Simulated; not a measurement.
# Pd2Ga4Tm2, PBE +U: a self-consistent calculation at fixed positions

Program: an electronic-structure code (development build), plane waves with its own PAW datasets. The cell is strained, with displaced atoms. It was generated, and needn't be a real material.

## Input

Lengths are in Å, energies in eV and positions fractional. Keys for the starting density, mixing and convergence are left out.

```yaml
crystal:
  lattice:
    - [4.402426, -0.005162, -0.001931]
    - [2.207129, -5.051851, 0.002633]
    - [0.002916, 0.004742, -6.641371]
  atoms:
    - { symbol: Pd, position: [0.788525, 0.39631, 0.751189], spin: 1.0 }
    - { symbol: Pd, position: [0.226212, 0.588787, 0.241723], spin: 1.0 }
    - { symbol: Ga, position: [0.36583, 0.254645, 0.940197] }
    - { symbol: Ga, position: [0.609414, 0.742365, 0.432677] }
    - { symbol: Ga, position: [0.621243, 0.740171, 0.062249] }
    - { symbol: Ga, position: [0.38167, 0.241285, 0.560501] }
    - { symbol: Tm, position: [0.090966, 0.823076, 0.752785], spin: 2.0 }
    - { symbol: Tm, position: [0.914606, 0.172338, 0.249391], spin: 2.0 }
kpoints:
  mp_grid: { grid: [5, 4, 3], shift: [0.0, 0.0, 0.0] }
magnetization:
  spin_polarized: true
scf:
  occupations: { method: tetrahedron }
  lower_state_search: full
hamiltonian:
  pseudopotentials: { kind: paw }
  xc: pbe
  hubbard:
    projectors: all-electron-ortho-atomic
    sites:
      - { species: Pd, l: d, u_eff: 3.74 }
      - { species: Tm, l: f, u_eff: 2.47 }
basis:
  ecutwfc: 420
```

## Result

- Free energy: -54903.3269 eV per cell, -6862.9159 eV per atom (its zero depends on the PAW datasets)
- Valence electrons: 134
- k-points at the start of the run: 31
- Spin: collinear
- Total spin moment of the cell: about 0.0 μB

Electrons near each atom are the smooth valence density's integral over a sphere (radii in Å: Pd 1.40, Ga 1.40, Tm 1.40). The spheres may overlap, only waves up to 11 Å⁻¹ are summed, and the values aren't ionic charges. The spin moments are the program's own, from other spheres that don't overlap.

| Atom | Electrons | Spin moment, μB |
|---|---|---|
| Pd 1 | 17.52 | 0.00 |
| Pd 2 | 17.55 | 0.00 |
| Ga 3 | 12.16 | 0.00 |
| Ga 4 | 12.17 | 0.00 |
| Ga 5 | 12.19 | 0.00 |
| Ga 6 | 12.14 | 0.00 |
| Tm 7 | 20.86 | -1.36 |
| Tm 8 | 20.86 | 1.36 |

Long-wave Fourier components of the smooth valence density, as its integral over the cell times exp(-iG·r), in electrons:

| h k l | d, Å | Re | Im |
|---|---|---|---|
| 0 0 1 | 6.641 | 1.59 | -0.62 |
| 0 1 0 | 5.049 | -8.34 | -0.95 |
| 1 1 0 | 4.039 | 14.3 | -2.01 |
| 1 0 0 | 4.032 | 6.08 | -1.82 |
| 0 1 -1 | 4.022 | -1.08 | -0.17 |
| 0 1 1 | 4.017 | -1.88 | 1.47 |
| 1 1 1 | 3.451 | -4.81 | 0.47 |
| 1 1 -1 | 3.451 | 4.82 | 1.14 |
| 1 0 1 | 3.449 | 4.10 | 0.84 |
| 1 0 -1 | 3.445 | -1.29 | -2.37 |
| 0 0 2 | 3.321 | -31.4 | -0.30 |
| 0 1 -2 | 2.776 | 4.07 | -0.62 |
| 0 1 2 | 2.773 | 3.44 | 0.54 |
| 1 2 0 | 2.677 | 5.40 | 1.72 |

A later search on this cell and these settings reached a lower state, so the state above isn't the ground state. An open f shell has many self-consistent states, and a run often ends in a higher one.
